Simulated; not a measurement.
# Sm2Si2Ru2, PBE: a self-consistent calculation at fixed positions

Program: an electronic-structure code (development build), plane waves with its own PAW datasets. The cell is a known structure type with other elements put in, at an estimated volume. It was generated, and needn't be a real material.

## Input

Lengths are in Å, energies in eV and positions fractional. Keys for the starting density, mixing and convergence are left out.

```yaml
crystal:
  lattice:
    - [4.256116, 0.0, 0.0]
    - [0.0, 4.256116, 0.0]
    - [0.0, 0.0, 6.902879]
  atoms:
    - { symbol: Sm, position: [0.25, 0.25, 0.679] }
    - { symbol: Sm, position: [0.75, 0.75, 0.321] }
    - { symbol: Si, position: [0.25, 0.25, 0.175] }
    - { symbol: Si, position: [0.75, 0.75, 0.825] }
    - { symbol: Ru, position: [0.75, 0.25, 0.0] }
    - { symbol: Ru, position: [0.25, 0.75, 0.0] }
kpoints:
  mp_grid: { grid: [4, 4, 3], shift: [0.0, 0.0, 0.5] }
magnetization:
  spin_polarized: false
scf:
  occupations: { method: cold, width: 0.0648 }
  lower_state_search: "off"
hamiltonian:
  pseudopotentials: { kind: paw }
  xc: pbe
basis:
  ecutwfc: 420
```

## Result

- Free energy: -29512.8223 eV per cell, -4918.8037 eV per atom (its zero depends on the PAW datasets)
- Energy extrapolated to zero smearing: -29512.8126 eV per cell
- Valence electrons: 72
- k-points at the start of the run: 12
- Spin: not polarised

Electrons near each atom are the smooth valence density's integral over a sphere (radii in Å: Sm 1.40, Si 1.40, Ru 1.40). The spheres may overlap, only waves up to 11 Å⁻¹ are summed, and the values aren't ionic charges.

| Atom | Electrons |
|---|---|
| Sm 1 | 13.70 |
| Sm 2 | 13.70 |
| Si 3 | 3.69 |
| Si 4 | 3.69 |
| Ru 5 | 15.36 |
| Ru 6 | 15.36 |

Long-wave Fourier components of the smooth valence density, as its integral over the cell times exp(-iG·r), in electrons:

| h k l | d, Å | Re | Im |
|---|---|---|---|
| 0 0 1 | 6.903 | 19.9 | 0.00 |
| 0 1 1 | 3.623 | 15.4 | 0.00 |
| 0 1 -1 | 3.623 | -15.4 | 0.00 |
| 1 0 1 | 3.623 | 15.4 | 0.00 |
| 1 0 -1 | 3.623 | -15.4 | 0.00 |
| 0 0 2 | 3.451 | 7.34 | 0.00 |
| 1 1 0 | 3.010 | -0.13 | 0.00 |
| 1 -1 0 | 3.010 | 0.13 | 0.00 |
| 1 1 1 | 2.759 | 23.9 | 0.00 |
| 1 1 -1 | 2.759 | 23.9 | 0.00 |
| 1 -1 1 | 2.759 | -23.9 | 0.00 |
| 1 -1 -1 | 2.759 | -23.9 | 0.00 |
| 0 1 2 | 2.681 | -13.1 | 0.00 |
| 0 1 -2 | 2.681 | 13.1 | 0.00 |

This state isn't known to be the ground state.
